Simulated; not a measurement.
# Ce2Ni2O2P2, PBE: a self-consistent calculation at fixed positions

Program: an electronic-structure code (development build), plane waves with its own PAW datasets. The cell is a known structure type with other elements put in, then strained and with its atoms displaced. It was generated, and needn't be a real material.

## Input

Lengths are in Å, energies in eV and positions fractional. Keys for the starting density, mixing and convergence are left out.

```yaml
crystal:
  lattice:
    - [4.16319, 0.043441, 0.046013]
    - [0.043441, 4.213784, -0.024301]
    - [0.092116, -0.048649, 8.205508]
  atoms:
    - { symbol: Ce, position: [0.235503, 0.256697, 0.153945] }
    - { symbol: Ce, position: [0.736934, 0.742591, 0.830471] }
    - { symbol: Ni, position: [0.748244, 0.286939, 0.497957] }
    - { symbol: Ni, position: [0.262331, 0.747627, 0.490765] }
    - { symbol: O, position: [0.755335, 0.243419, 0.991543] }
    - { symbol: O, position: [0.242011, 0.735588, 0.018529] }
    - { symbol: P, position: [0.273658, 0.272616, 0.624506] }
    - { symbol: P, position: [0.759528, 0.754747, 0.373877] }
kpoints:
  mp_grid: { grid: [4, 4, 3], shift: [0.5, 0.0, 0.0] }
magnetization:
  spin_polarized: false
scf:
  occupations: { method: fermi_dirac }
  lower_state_search: "off"
hamiltonian:
  pseudopotentials: { kind: paw }
  xc: pbe
basis:
  ecutwfc: 420
```

## Result

- Free energy: -27486.4528 eV per cell, -3435.8066 eV per atom (its zero depends on the PAW datasets)
- Energy extrapolated to zero smearing: -27486.2318 eV per cell
- Valence electrons: 82
- k-points at the start of the run: 24
- Spin: not polarised

Electrons near each atom are the smooth valence density's integral over a sphere (radii in Å: Ce 1.40, Ni 1.38, O 0.95, P 1.39). The spheres may overlap, only waves up to 11 Å⁻¹ are summed, and the values aren't ionic charges.

| Atom | Electrons |
|---|---|
| Ce 1 | 9.23 |
| Ce 2 | 9.17 |
| Ni 3 | 17.85 |
| Ni 4 | 17.82 |
| O 5 | 5.60 |
| O 6 | 5.61 |
| P 7 | 4.63 |
| P 8 | 4.67 |

Long-wave Fourier components of the smooth valence density, as its integral over the cell times exp(-iG·r), in electrons:

| h k l | d, Å | Re | Im |
|---|---|---|---|
| 0 0 1 | 8.204 | -18.2 | -1.10 |
| 0 1 0 | 4.213 | -5.05 | 0.42 |
| 1 0 0 | 4.162 | -1.12 | 0.08 |
| 0 0 2 | 4.102 | 34.7 | 0.88 |
| 0 1 -1 | 3.766 | 8.66 | -0.70 |
| 1 0 1 | 3.745 | -6.37 | -1.82 |
| 0 1 1 | 3.729 | -1.93 | -1.19 |
| 1 0 -1 | 3.678 | 10.2 | 0.70 |
| 1 1 0 | 2.992 | 23.4 | -3.30 |
| 0 1 -2 | 2.957 | 7.65 | -0.94 |
| 1 0 2 | 2.955 | -12.3 | -1.07 |
| 1 -1 0 | 2.930 | -23.3 | -0.81 |
| 0 1 2 | 2.921 | -14.1 | -0.34 |
| 1 0 -2 | 2.889 | 10.3 | -0.07 |

This state isn't known to be the ground state.
